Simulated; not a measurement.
# Au8K4, r2SCAN: a self-consistent calculation at fixed positions

Program: an electronic-structure code (development build), plane waves with its own PAW datasets. The cell matches entry 2018869 of the Crystallography Open Database, at 1.024 times its volume per atom.

## Input

Lengths are in Å, energies in eV and positions fractional. Keys for the starting density, mixing and convergence are left out.

```yaml
crystal:
  lattice:
    - [2.833864, 4.908396, 0.0]
    - [-2.833864, 4.908396, 0.0]
    - [0.0, 0.0, 9.868883]
  atoms:
    - { symbol: Au, position: [0.167, 0.167, 0.25] }
    - { symbol: Au, position: [0.833, 0.334, 0.75] }
    - { symbol: Au, position: [0.666, 0.167, 0.25] }
    - { symbol: Au, position: [0.833, 0.833, 0.75] }
    - { symbol: Au, position: [0.167, 0.666, 0.25] }
    - { symbol: Au, position: [0.334, 0.833, 0.75] }
    - { symbol: Au, position: [0.0, 0.0, 0.0] }
    - { symbol: Au, position: [0.0, 0.0, 0.5] }
    - { symbol: K, position: [0.3333, 0.3334, 0.939] }
    - { symbol: K, position: [0.6666, 0.6667, 0.439] }
    - { symbol: K, position: [0.3333, 0.3334, 0.561] }
    - { symbol: K, position: [0.6667, 0.6667, 0.061] }
kpoints:
  mp_grid: { grid: [4, 4, 2], shift: [0.0, 0.0, 0.0] }
magnetization:
  spin_polarized: false
scf:
  occupations: { method: fermi_dirac }
  lower_state_search: "off"
hamiltonian:
  pseudopotentials: { kind: paw }
  xc: r2scan
basis:
  ecutwfc: 500
```

## Result

- Free energy: -111482.3170 eV per cell, -9290.1931 eV per atom (its zero depends on the PAW datasets)
- Energy extrapolated to zero smearing: -111482.2756 eV per cell
- Valence electrons: 188
- k-points at the start of the run: 14
- Spin: not polarised

Electrons near each atom are the smooth valence density's integral over a sphere (radii in Å: Au 1.40, K 1.40). The spheres may overlap, only waves up to 11 Å⁻¹ are summed, and the values aren't ionic charges.

| Atom | Electrons |
|---|---|
| Au 1 | 17.84 |
| Au 2 | 17.84 |
| Au 3 | 17.84 |
| Au 4 | 17.84 |
| Au 5 | 17.84 |
| Au 6 | 17.84 |
| Au 7 | 17.83 |
| Au 8 | 17.83 |
| K 9 | 7.89 |
| K 10 | 7.89 |
| K 11 | 7.89 |
| K 12 | 7.89 |

Long-wave Fourier components of the smooth valence density, as its integral over the cell times exp(-iG·r), in electrons:

| h k l | d, Å | Re | Im |
|---|---|---|---|
| 0 0 2 | 4.934 | -43.1 | 0.00 |
| 0 1 0 | 4.908 | 33.1 | 0.00 |
| 1 1 0 | 4.908 | 33.1 | 0.00 |
| 1 0 0 | 4.908 | 33.1 | 0.00 |
| 0 1 1 | 4.395 | -17.7 | 0.00 |
| 0 1 -1 | 4.395 | 17.7 | 0.00 |
| 1 0 1 | 4.395 | -17.7 | 0.00 |
| 1 0 -1 | 4.395 | 17.7 | 0.00 |
| 1 1 1 | 4.395 | 17.7 | 0.00 |
| 1 1 -1 | 4.395 | -17.7 | 0.00 |
| 0 1 2 | 3.480 | 5.36 | 0.00 |
| 0 1 -2 | 3.480 | 5.36 | 0.00 |
| 1 0 2 | 3.480 | 5.36 | 0.00 |
| 1 0 -2 | 3.480 | 5.36 | 0.00 |

This state isn't known to be the ground state.
